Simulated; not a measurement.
# Mg4P6Br2, r2SCAN: a self-consistent calculation at fixed positions

Program: an electronic-structure code (development build), plane waves with its own PAW datasets. The cell is a known structure type with other elements put in, at an estimated volume. It was generated, and needn't be a real material.

## Input

Lengths are in Å, energies in eV and positions fractional. Keys for the starting density, mixing and convergence are left out.

```yaml
crystal:
  lattice:
    - [3.888533, 4.375262, 0.0]
    - [3.888533, -4.375262, 0.0]
    - [1.297076, 0.0, -7.137328]
  atoms:
    - { symbol: Mg, position: [0.147, 0.853, 0.0] }
    - { symbol: Mg, position: [0.853, 0.147, 0.5] }
    - { symbol: Mg, position: [0.651, 0.357, 0.92] }
    - { symbol: Mg, position: [0.357, 0.651, 0.42] }
    - { symbol: P, position: [0.168, 0.092, 0.685] }
    - { symbol: P, position: [0.092, 0.168, 0.185] }
    - { symbol: P, position: [0.042, 0.458, 0.995] }
    - { symbol: P, position: [0.458, 0.042, 0.495] }
    - { symbol: P, position: [0.418, 0.338, 0.21] }
    - { symbol: P, position: [0.338, 0.418, 0.71] }
    - { symbol: Br, position: [0.623, 0.875, 0.93] }
    - { symbol: Br, position: [0.875, 0.623, 0.43] }
kpoints:
  mp_grid: { grid: [3, 3, 3], shift: [0.0, 0.0, 0.5] }
magnetization:
  spin_polarized: false
scf:
  occupations: { method: fermi_dirac, width: 0.0324 }
  lower_state_search: "off"
hamiltonian:
  pseudopotentials: { kind: paw }
  xc: r2scan
basis:
  ecutwfc: 500
```

## Result

- Free energy: -17852.8079 eV per cell, -1487.7340 eV per atom (its zero depends on the PAW datasets)
- Energy extrapolated to zero smearing: -17852.8079 eV per cell
- Valence electrons: 84
- k-points at the start of the run: 10
- Spin: not polarised

Electrons near each atom are the smooth valence density's integral over a sphere (radii in Å: Mg 1.40, P 1.39, Br 1.40). The spheres may overlap, only waves up to 11 Å⁻¹ are summed, and the values aren't ionic charges.

| Atom | Electrons |
|---|---|
| Mg 1 | 9.16 |
| Mg 2 | 9.16 |
| Mg 3 | 9.13 |
| Mg 4 | 9.13 |
| P 5 | 5.04 |
| P 6 | 5.04 |
| P 7 | 4.75 |
| P 8 | 4.75 |
| P 9 | 4.76 |
| P 10 | 4.76 |
| Br 11 | 6.14 |
| Br 12 | 6.14 |

Long-wave Fourier components of the smooth valence density, as its integral over the cell times exp(-iG·r), in electrons:

| h k l | d, Å | Re | Im |
|---|---|---|---|
| 0 1 0 | 5.760 | -0.33 | -4.48 |
| 1 0 0 | 5.760 | -0.33 | -4.48 |
| 0 1 1 | 4.810 | 3.58 | 3.55 |
| 1 0 1 | 4.810 | -3.58 | -3.55 |
| 1 -1 0 | 4.375 | -3.36 | 0.00 |
| 0 1 -1 | 4.214 | -4.59 | -1.41 |
| 1 0 -1 | 4.214 | 4.59 | 1.41 |
| 1 1 0 | 3.826 | 17.5 | -0.83 |
| 1 -1 1 | 3.730 | 3.49 | -17.9 |
| 1 -1 -1 | 3.730 | -3.49 | -17.9 |
| 0 0 2 | 3.569 | 25.5 | 13.0 |
| 0 1 2 | 3.235 | -2.41 | -1.60 |
| 1 0 2 | 3.235 | -2.41 | -1.60 |
| 0 2 0 | 2.880 | -4.47 | 0.06 |

This state isn't known to be the ground state.
